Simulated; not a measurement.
# La2CaCu2, ωPBEh: a self-consistent calculation at fixed positions

Program: an electronic-structure code (development build), plane waves with its own PAW datasets. The cell is a known structure type with other elements put in, at an estimated volume. It was generated, and needn't be a real material.

## Input

Lengths are in Å, energies in eV and positions fractional. Keys for the starting density, mixing and convergence are left out.

```yaml
crystal:
  lattice:
    - [4.387251, 0.0, 0.0]
    - [-2.193625, 3.799473, 0.0]
    - [0.0, 0.0, 7.389387]
  atoms:
    - { symbol: La, position: [0.3333, 0.6667, 0.2583], spin: 0.0 }
    - { symbol: La, position: [0.6667, 0.3333, 0.7417], spin: 0.0 }
    - { symbol: Ca, position: [0.0, 0.0, 0.0], spin: 0.0 }
    - { symbol: Cu, position: [0.3333, 0.6667, 0.6303], spin: 1.0 }
    - { symbol: Cu, position: [0.6667, 0.3333, 0.3697], spin: -1.0 }
kpoints:
  mp_grid: { grid: [3, 3, 1], shift: [0, 0, 0] }
magnetization:
  spin_polarized: true
scf:
  occupations: { method: methfessel_paxton, width: 0.012 }
hamiltonian:
  pseudopotentials: { kind: paw }
  xc: wpbeh
basis:
  ecutwfc: 420
```

## Result

The hybrid ran on the mesh above. Its free energy and density were then corrected to a 5×5×3 mesh, by adding the change that a PBE run showed between the two meshes.

- Free energy: -27563.8146 eV per cell, -5512.7629 eV per atom (its zero depends on the PAW datasets)
- Valence electrons: 70
- k-points at the start of the run: 4
- Spin: collinear
- Total spin moment of the cell: about 0.2 μB

Electrons near each atom are the smooth valence density's integral over a sphere (radii in Å: La 1.40, Ca 1.40, Cu 1.40). The spheres may overlap, only waves up to 11 Å⁻¹ are summed, and the values aren't ionic charges. The spin moments are the program's own, from other spheres that don't overlap.

| Atom | Electrons | Spin moment, μB |
|---|---|---|
| La 1 | 8.38 | -0.10 |
| La 2 | 8.39 | 0.00 |
| Ca 3 | 8.64 | -0.07 |
| Cu 4 | 18.76 | -0.01 |
| Cu 5 | 18.75 | -0.07 |

Long-wave Fourier components of the smooth valence density, as its integral over the cell times exp(-iG·r), in electrons:

| h k l | d, Å | Re | Im |
|---|---|---|---|
| 0 0 1 | 7.389 | -16.9 | 0.00 |
| 0 1 0 | 3.800 | -15.0 | 0.00 |
| 1 0 0 | 3.800 | -15.0 | 0.00 |
| 1 -1 0 | 3.800 | -15.0 | 0.00 |
| 0 0 2 | 3.695 | -6.13 | 0.01 |
| 0 1 1 | 3.379 | 5.46 | -0.01 |
| 0 1 -1 | 3.379 | 28.0 | 0.00 |
| 1 0 1 | 3.379 | 28.0 | 0.00 |
| 1 0 -1 | 3.379 | 5.46 | 0.01 |
| 1 -1 1 | 3.379 | 5.46 | -0.01 |
| 1 -1 -1 | 3.379 | 28.0 | 0.00 |
| 0 1 2 | 2.649 | 32.1 | 0.00 |
| 0 1 -2 | 2.649 | -14.0 | -0.01 |
| 1 0 2 | 2.649 | -14.0 | 0.01 |

This state isn't known to be the ground state.
